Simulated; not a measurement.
# H8Cr2Re2, PBE: a self-consistent calculation at fixed positions

Program: an electronic-structure code (development build), plane waves with its own PAW datasets. The cell is a known structure type with other elements put in, then strained and with its atoms displaced. It was generated, and needn't be a real material.

## Input

Lengths are in Å, energies in eV and positions fractional. Keys for the starting density, mixing and convergence are left out.

```yaml
crystal:
  lattice:
    - [4.590276, 2.80644, -0.007113]
    - [4.584336, -2.796694, -0.010076]
    - [0.16566, -0.002231, -4.521288]
  atoms:
    - { symbol: H, position: [0.147793, 0.153935, 0.227001] }
    - { symbol: H, position: [0.899362, 0.852468, 0.778995] }
    - { symbol: Cr, position: [0.246939, 0.263336, 0.509276] }
    - { symbol: Cr, position: [0.74522, 0.742659, 0.493134] }
    - { symbol: H, position: [0.355284, 0.916294, 0.711005] }
    - { symbol: H, position: [0.107409, 0.627093, 0.332062] }
    - { symbol: H, position: [0.636974, 0.064167, 0.306711] }
    - { symbol: H, position: [0.912847, 0.385891, 0.696507] }
    - { symbol: H, position: [0.413355, 0.442474, 0.765289] }
    - { symbol: H, position: [0.577247, 0.574979, 0.251585] }
    - { symbol: Re, position: [0.777707, 0.234594, 0.974185] }
    - { symbol: Re, position: [0.207764, 0.789186, 0.001419] }
kpoints:
  mp_grid: { grid: [4, 4, 4], shift: [0.0, 0.0, 0.5] }
magnetization:
  spin_polarized: false
scf:
  occupations: { method: fermi_dirac }
  lower_state_search: "off"
hamiltonian:
  pseudopotentials: { kind: paw }
  xc: pbe
basis:
  ecutwfc: 420
```

## Result

- Free energy: -28609.7026 eV per cell, -2384.1419 eV per atom (its zero depends on the PAW datasets)
- Energy extrapolated to zero smearing: -28609.4423 eV per cell
- Valence electrons: 66
- k-points at the start of the run: 32
- Spin: not polarised

Electrons near each atom are the smooth valence density's integral over a sphere (radii in Å: H 0.66, Cr 1.40, Re 1.40). The spheres may overlap, only waves up to 11 Å⁻¹ are summed, and the values aren't ionic charges.

| Atom | Electrons |
|---|---|
| H 1 | 0.68 |
| H 2 | 0.68 |
| Cr 3 | 13.23 |
| Cr 4 | 13.17 |
| H 5 | 0.70 |
| H 6 | 0.69 |
| H 7 | 0.67 |
| H 8 | 0.73 |
| H 9 | 0.65 |
| H 10 | 0.63 |
| Re 11 | 13.44 |
| Re 12 | 13.54 |

Long-wave Fourier components of the smooth valence density, as its integral over the cell times exp(-iG·r), in electrons:

| h k l | d, Å | Re | Im |
|---|---|---|---|
| 1 0 0 | 4.785 | 5.05 | -0.12 |
| 0 1 0 | 4.776 | 2.23 | -0.07 |
| 1 1 0 | 4.584 | -0.33 | -0.79 |
| 0 0 1 | 4.521 | -1.38 | 1.96 |
| 1 0 1 | 3.318 | 3.48 | 0.56 |
| 0 1 1 | 3.318 | 6.73 | -0.24 |
| 1 1 1 | 3.283 | 37.5 | 1.01 |
| 1 0 -1 | 3.255 | 4.32 | -0.47 |
| 0 1 -1 | 3.249 | 2.24 | -0.21 |
| 1 1 -1 | 3.159 | 36.2 | -1.92 |
| 1 -1 0 | 2.802 | 3.90 | -0.89 |
| 2 1 0 | 2.685 | 3.80 | 0.23 |
| 1 2 0 | 2.680 | 2.43 | 0.16 |
| 2 0 0 | 2.393 | -25.8 | -1.83 |

This state isn't known to be the ground state.
